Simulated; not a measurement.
# Sb3Au, PBEsol: a self-consistent calculation at fixed positions

Program: an electronic-structure code (development build), plane waves with its own PAW datasets. The cell matches entry 1510290 of the Crystallography Open Database, at 1.048 times its volume per atom.

## Input

Lengths are in Å, energies in eV and positions fractional. Keys for the starting density, mixing and convergence are left out.

```yaml
crystal:
  lattice:
    - [-3.088068, 3.088068, 3.088068]
    - [3.088068, -3.088068, 3.088068]
    - [3.088068, 3.088068, -3.088068]
  atoms:
    - { symbol: Sb, position: [0.0, 0.5, 0.5] }
    - { symbol: Sb, position: [0.5, 0.0, 0.5] }
    - { symbol: Sb, position: [0.5, 0.5, 0.0] }
    - { symbol: Au, position: [0.0, 0.0, 0.0] }
kpoints:
  mp_grid: { grid: [4, 4, 4], shift: [0.0, 0.0, 0.0] }
magnetization:
  spin_polarized: false
scf:
  occupations: { method: cold, width: 0.1069 }
  lower_state_search: "off"
hamiltonian:
  pseudopotentials: { kind: paw }
  xc: pbesol
basis:
  ecutwfc: 420
```

## Result

- Free energy: -32230.3374 eV per cell, -8057.5843 eV per atom (its zero depends on the PAW datasets)
- Energy extrapolated to zero smearing: -32230.3366 eV per cell
- Valence electrons: 64
- k-points at the start of the run: 8
- Spin: not polarised

Electrons near each atom are the smooth valence density's integral over a sphere (radii in Å: Sb 1.40, Au 1.40). The spheres may overlap, only waves up to 11 Å⁻¹ are summed, and the values aren't ionic charges.

| Atom | Electrons |
|---|---|
| Sb 1 | 12.95 |
| Sb 2 | 12.95 |
| Sb 3 | 12.95 |
| Au 4 | 17.67 |

Long-wave Fourier components of the smooth valence density, as its integral over the cell times exp(-iG·r), in electrons:

| h k l | d, Å | Re | Im |
|---|---|---|---|
| 0 0 1 | 4.367 | 3.66 | 0.00 |
| 0 1 0 | 4.367 | 3.66 | 0.00 |
| 0 1 -1 | 4.367 | 3.66 | 0.00 |
| 1 0 0 | 4.367 | 3.66 | 0.00 |
| 1 0 -1 | 4.367 | 3.66 | 0.00 |
| 1 -1 0 | 4.367 | 3.66 | 0.00 |
| 1 1 -1 | 3.088 | 39.0 | 0.00 |
| 1 -1 1 | 3.088 | 39.0 | 0.00 |
| 1 -1 -1 | 3.088 | 39.0 | 0.00 |
| 0 1 1 | 2.521 | 2.27 | 0.00 |
| 0 1 -2 | 2.521 | 2.27 | 0.00 |
| 0 2 -1 | 2.521 | 2.27 | 0.00 |
| 1 0 1 | 2.521 | 2.27 | 0.00 |
| 1 0 -2 | 2.521 | 2.27 | 0.00 |

This state isn't known to be the ground state.
